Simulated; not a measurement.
# Re2Cd2O8, PBE: a self-consistent calculation at fixed positions

Program: an electronic-structure code (development build), plane waves with its own PAW datasets. The cell is a known structure type with other elements put in, at an estimated volume. It was generated, and needn't be a real material.

## Input

Lengths are in Å, energies in eV and positions fractional. Keys for the starting density, mixing and convergence are left out.

```yaml
crystal:
  lattice:
    - [0.0, 5.203398, 0.0]
    - [5.203398, 0.0, 0.0]
    - [2.601699, 2.601699, -5.649461]
  atoms:
    - { symbol: Re, position: [0.375, 0.125, 0.75] }
    - { symbol: Re, position: [0.625, 0.875, 0.25] }
    - { symbol: Cd, position: [0.875, 0.625, 0.75] }
    - { symbol: Cd, position: [0.125, 0.375, 0.25] }
    - { symbol: O, position: [0.1331, 0.2821, 0.9158] }
    - { symbol: O, position: [0.7821, 0.9511, 0.4158] }
    - { symbol: O, position: [0.4511, 0.8021, 0.9158] }
    - { symbol: O, position: [0.3021, 0.6331, 0.4158] }
    - { symbol: O, position: [0.8669, 0.7179, 0.0842] }
    - { symbol: O, position: [0.2179, 0.0489, 0.5842] }
    - { symbol: O, position: [0.5489, 0.1979, 0.0842] }
    - { symbol: O, position: [0.6979, 0.3669, 0.5842] }
kpoints:
  mp_grid: { grid: [4, 4, 3], shift: [0.0, 0.0, 0.5] }
magnetization:
  spin_polarized: false
scf:
  occupations: { method: gaussian, width: 0.2666 }
  lower_state_search: "off"
hamiltonian:
  pseudopotentials: { kind: paw }
  xc: pbe
basis:
  ecutwfc: 420
```

## Result

- Free energy: -42781.2209 eV per cell, -3565.1017 eV per atom (its zero depends on the PAW datasets)
- Energy extrapolated to zero smearing: -42781.1436 eV per cell
- Valence electrons: 118
- k-points at the start of the run: 26
- Spin: not polarised

Electrons near each atom are the smooth valence density's integral over a sphere (radii in Å: Re 1.40, Cd 1.40, O 0.95). The spheres may overlap, only waves up to 11 Å⁻¹ are summed, and the values aren't ionic charges.

| Atom | Electrons |
|---|---|
| Re 1 | 15.32 |
| Re 2 | 15.32 |
| Cd 3 | 18.53 |
| Cd 4 | 18.53 |
| O 5 | 5.76 |
| O 6 | 5.76 |
| O 7 | 5.76 |
| O 8 | 5.76 |
| O 9 | 5.76 |
| O 10 | 5.76 |
| O 11 | 5.76 |
| O 12 | 5.76 |

Long-wave Fourier components of the smooth valence density, as its integral over the cell times exp(-iG·r), in electrons:

| h k l | d, Å | Re | Im |
|---|---|---|---|
| 0 1 0 | 4.726 | -3.37 | 0.00 |
| 0 1 1 | 4.726 | -3.37 | 0.00 |
| 1 0 0 | 4.726 | 3.37 | 0.00 |
| 1 0 1 | 4.726 | -3.37 | 0.00 |
| 1 1 0 | 3.083 | -44.4 | 0.00 |
| 1 1 2 | 3.083 | 44.4 | 0.00 |
| 1 -1 1 | 3.083 | 44.4 | 0.00 |
| 1 -1 -1 | 3.083 | -44.4 | 0.00 |
| 0 1 2 | 3.051 | 1.59 | 0.00 |
| 0 1 -1 | 3.051 | 1.59 | 0.00 |
| 1 0 2 | 3.051 | -1.59 | 0.00 |
| 1 0 -1 | 3.051 | 1.59 | 0.00 |
| 0 0 2 | 2.825 | -24.1 | 0.00 |
| 0 2 1 | 2.602 | 15.5 | 0.00 |

This state isn't known to be the ground state.
